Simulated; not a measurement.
# La2Cu8P6, r2SCAN: a self-consistent calculation at fixed positions

Program: an electronic-structure code (development build), plane waves with its own PAW datasets. The cell is strained, with displaced atoms. It was generated, and needn't be a real material.

## Input

Lengths are in Å, energies in eV and positions fractional. Keys for the starting density, mixing and convergence are left out.

```yaml
crystal:
  lattice:
    - [5.832935, -0.026344, 0.01272]
    - [-0.026344, 5.795076, -0.021696]
    - [0.016159, -0.027562, 7.389425]
  atoms:
    - { symbol: La, position: [0.274023, 0.221339, 0.032437] }
    - { symbol: La, position: [0.730599, 0.765252, 0.979376] }
    - { symbol: Cu, position: [0.471537, 0.058459, 0.687375] }
    - { symbol: Cu, position: [0.476264, 0.506331, 0.648866] }
    - { symbol: Cu, position: [0.015785, 0.513811, 0.664887] }
    - { symbol: Cu, position: [0.000644, 0.005152, 0.660997] }
    - { symbol: Cu, position: [0.962121, 0.969965, 0.340342] }
    - { symbol: Cu, position: [0.973428, 0.49664, 0.355738] }
    - { symbol: Cu, position: [0.5251, 0.52873, 0.359742] }
    - { symbol: Cu, position: [0.511956, 0.976258, 0.319246] }
    - { symbol: P, position: [0.750812, 0.237666, 0.846386] }
    - { symbol: P, position: [0.267748, 0.723897, 0.83253] }
    - { symbol: P, position: [0.275468, 0.739488, 0.168125] }
    - { symbol: P, position: [0.739802, 0.257299, 0.154466] }
    - { symbol: P, position: [0.255897, 0.213823, 0.469404] }
    - { symbol: P, position: [0.771192, 0.749813, 0.516877] }
kpoints:
  mp_grid: { grid: [3, 3, 3], shift: [0.0, 0.5, 0.0] }
magnetization:
  spin_polarized: false
scf:
  occupations: { method: fermi_dirac }
  lower_state_search: "off"
hamiltonian:
  pseudopotentials: { kind: paw }
  xc: r2scan
basis:
  ecutwfc: 500
```

## Result

- Free energy: -70141.4492 eV per cell, -4383.8406 eV per atom (its zero depends on the PAW datasets)
- Energy extrapolated to zero smearing: -70141.4123 eV per cell
- Valence electrons: 204
- k-points at the start of the run: 14
- Spin: not polarised

Electrons near each atom are the smooth valence density's integral over a sphere (radii in Å: La 1.40, Cu 1.40, P 1.39). The spheres may overlap, only waves up to 11 Å⁻¹ are summed, and the values aren't ionic charges.

| Atom | Electrons |
|---|---|
| La 1 | 8.24 |
| La 2 | 8.29 |
| Cu 3 | 18.88 |
| Cu 4 | 19.01 |
| Cu 5 | 18.87 |
| Cu 6 | 18.85 |
| Cu 7 | 18.94 |
| Cu 8 | 18.85 |
| Cu 9 | 19.05 |
| Cu 10 | 18.99 |
| P 11 | 4.84 |
| P 12 | 4.83 |
| P 13 | 4.76 |
| P 14 | 4.83 |
| P 15 | 4.89 |
| P 16 | 5.24 |

Long-wave Fourier components of the smooth valence density, as its integral over the cell times exp(-iG·r), in electrons:

| h k l | d, Å | Re | Im |
|---|---|---|---|
| 0 0 1 | 7.389 | -58.0 | 1.26 |
| 1 0 0 | 5.833 | -3.23 | 3.63 |
| 0 1 0 | 5.795 | 1.03 | 4.20 |
| 1 0 1 | 4.588 | 6.37 | -0.28 |
| 0 1 -1 | 4.576 | 1.41 | -0.98 |
| 1 0 -1 | 4.569 | -17.1 | -3.62 |
| 0 1 1 | 4.543 | 17.4 | -5.90 |
| 1 -1 0 | 4.130 | 8.70 | -2.80 |
| 1 1 0 | 4.092 | -7.94 | 4.00 |
| 0 0 2 | 3.695 | -43.4 | 2.58 |
| 1 -1 1 | 3.618 | -1.04 | 1.45 |
| 1 -1 -1 | 3.592 | -12.6 | 1.25 |
| 1 1 -1 | 3.583 | 3.54 | -3.08 |
| 1 1 1 | 3.577 | -13.6 | 0.54 |

This state isn't known to be the ground state.
